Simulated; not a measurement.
# Ba3OsNb2O9, a composed functional: a self-consistent calculation at fixed positions

Program: an electronic-structure code (development build), plane waves with its own PAW datasets. The cell is a known structure type with other elements put in, then strained and with its atoms displaced. It was generated, and needn't be a real material.

## Input

Lengths are in Å, energies in eV and positions fractional. Keys for the starting density, mixing and convergence are left out.

```yaml
crystal:
  lattice:
    - [5.76183, -0.055944, 0.020727]
    - [-2.929364, 5.018853, -0.060553]
    - [0.025436, -0.071121, 7.016837]
  atoms:
    - { symbol: Ba, position: [0.348385, 0.666227, 0.640509] }
    - { symbol: Ba, position: [0.650422, 0.330586, 0.349465] }
    - { symbol: Ba, position: [0.999001, 0.017601, 0.984658] }
    - { symbol: Os, position: [0.986767, 0.003042, 0.511161] }
    - { symbol: Nb, position: [0.341071, 0.658479, 0.186024] }
    - { symbol: Nb, position: [0.676881, 0.336519, 0.82554] }
    - { symbol: O, position: [0.489331, 0.998308, 0.992556] }
    - { symbol: O, position: [0.990751, 0.496011, 0.982056] }
    - { symbol: O, position: [0.487867, 0.498025, 0.009933] }
    - { symbol: O, position: [0.147591, 0.363965, 0.339835] }
    - { symbol: O, position: [0.668614, 0.82255, 0.311443] }
    - { symbol: O, position: [0.161166, 0.832112, 0.340192] }
    - { symbol: O, position: [0.322865, 0.194766, 0.685611] }
    - { symbol: O, position: [0.819692, 0.642182, 0.678625] }
    - { symbol: O, position: [0.842919, 0.206597, 0.687572] }
kpoints:
  mp_grid: { grid: [4, 4, 3], shift: [0.0, 0.0, 0.0] }
magnetization:
  spin_polarized: false
scf:
  occupations: { method: fermi_dirac }
  lower_state_search: "off"
hamiltonian:
  pseudopotentials: { kind: paw }
  xc: { exchange: r2scan, correlation: pbesol }
basis:
  ecutwfc: 500
```

## Result

- Free energy: -43622.9618 eV per cell, -2908.1975 eV per atom (its zero depends on the PAW datasets)
- Energy extrapolated to zero smearing: -43622.9612 eV per cell
- Valence electrons: 126
- k-points at the start of the run: 26
- Spin: not polarised

Electrons near each atom are the smooth valence density's integral over a sphere (radii in Å: Ba 1.40, Os 1.40, Nb 1.40, O 0.95). The spheres may overlap, only waves up to 11 Å⁻¹ are summed, and the values aren't ionic charges.

| Atom | Electrons |
|---|---|
| Ba 1 | 7.44 |
| Ba 2 | 7.41 |
| Ba 3 | 7.42 |
| Os 4 | 14.95 |
| Nb 5 | 12.16 |
| Nb 6 | 12.60 |
| O 7 | 5.75 |
| O 8 | 5.82 |
| O 9 | 5.80 |
| O 10 | 5.84 |
| O 11 | 5.85 |
| O 12 | 5.75 |
| O 13 | 5.81 |
| O 14 | 5.84 |
| O 15 | 5.92 |

Long-wave Fourier components of the smooth valence density, as its integral over the cell times exp(-iG·r), in electrons:

| h k l | d, Å | Re | Im |
|---|---|---|---|
| 0 0 1 | 7.016 | -4.48 | 2.47 |
| 1 -1 0 | 5.031 | 3.19 | 2.86 |
| 0 1 0 | 4.989 | -1.59 | -1.89 |
| 1 0 0 | 4.948 | 2.97 | 1.44 |
| 1 -1 1 | 4.120 | 0.80 | -0.93 |
| 0 1 -1 | 4.105 | -28.7 | -1.54 |
| 1 -1 -1 | 4.058 | -28.0 | -1.18 |
| 1 0 -1 | 4.051 | -0.63 | -2.29 |
| 1 0 1 | 4.036 | -28.3 | 3.51 |
| 0 1 1 | 4.028 | 4.07 | -1.06 |
| 0 0 2 | 3.508 | -0.44 | 2.36 |
| 1 -2 0 | 2.905 | 18.3 | -1.84 |
| 1 -1 2 | 2.900 | 17.6 | -4.45 |
| 0 1 -2 | 2.897 | 4.33 | -0.35 |

This state isn't known to be the ground state.
